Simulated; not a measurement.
# BaWO3, HSE06: a self-consistent calculation at fixed positions

Program: an electronic-structure code (development build), plane waves with its own PAW datasets. The cell is a known structure type with other elements put in, then strained and with its atoms displaced. It was generated, and needn't be a real material.

## Input

Lengths are in Å, energies in eV and positions fractional. Keys for the starting density, mixing and convergence are left out.

```yaml
crystal:
  lattice:
    - [4.059855, -0.001491, -0.004248]
    - [0.010128, 4.010556, 0.067973]
    - [0.007367, 0.079429, 3.92463]
  atoms:
    - { symbol: Ba, position: [0.00931, 0.043146, 0.960498] }
    - { symbol: W, position: [0.438244, 0.486338, 0.516567], spin: 1.0 }
    - { symbol: O, position: [0.519941, 0.502421, 0.03155] }
    - { symbol: O, position: [0.011154, 0.542203, 0.542113] }
    - { symbol: O, position: [0.484622, 0.009039, 0.503394] }
kpoints:
  mp_grid: { grid: [5, 5, 5], shift: [0, 0, 0] }
magnetization:
  spin_polarized: true
scf:
  occupations: { method: fermi_dirac }
hamiltonian:
  pseudopotentials: { kind: paw }
  xc: hse06
basis:
  ecutwfc: 420
```

## Result

- Free energy: -18043.9600 eV per cell, -3608.7920 eV per atom (its zero depends on the PAW datasets)
- Energy extrapolated to zero smearing: -18043.9447 eV per cell
- Valence electrons: 42
- k-points at the start of the run: 63
- Spin: collinear
- Total spin moment of the cell: about 1.8 μB

Electrons near each atom are the smooth valence density's integral over a sphere (radii in Å: Ba 1.40, W 1.40, O 0.95). The spheres may overlap, only waves up to 11 Å⁻¹ are summed, and the values aren't ionic charges. The spin moments are the program's own, from other spheres that don't overlap.

| Atom | Electrons | Spin moment, μB |
|---|---|---|
| Ba 1 | 7.50 | 0.02 |
| W 2 | 13.51 | 0.54 |
| O 3 | 5.84 | 0.06 |
| O 4 | 5.93 | 0.07 |
| O 5 | 5.84 | 0.07 |

Long-wave Fourier components of the smooth valence density, as its integral over the cell times exp(-iG·r), in electrons:

| h k l | d, Å | Re | Im |
|---|---|---|---|
| 1 0 0 | 4.060 | -8.62 | -4.14 |
| 0 1 0 | 4.008 | -9.19 | -1.09 |
| 0 0 1 | 3.923 | -9.19 | 2.68 |
| 0 1 1 | 2.857 | 5.15 | -1.14 |
| 1 1 0 | 2.855 | 4.78 | 2.81 |
| 1 -1 0 | 2.849 | 5.36 | 0.72 |
| 1 0 1 | 2.822 | 5.61 | 5.67 |
| 1 0 -1 | 2.820 | 4.54 | 1.68 |
| 0 1 -1 | 2.753 | 4.66 | -0.81 |
| 1 1 1 | 2.339 | 7.22 | -5.38 |
| 1 -1 -1 | 2.334 | 7.63 | 0.44 |
| 1 1 -1 | 2.279 | 8.04 | -3.52 |
| 1 -1 1 | 2.277 | 7.17 | -1.13 |
| 2 0 0 | 2.030 | 13.1 | 2.14 |

This state isn't known to be the ground state.
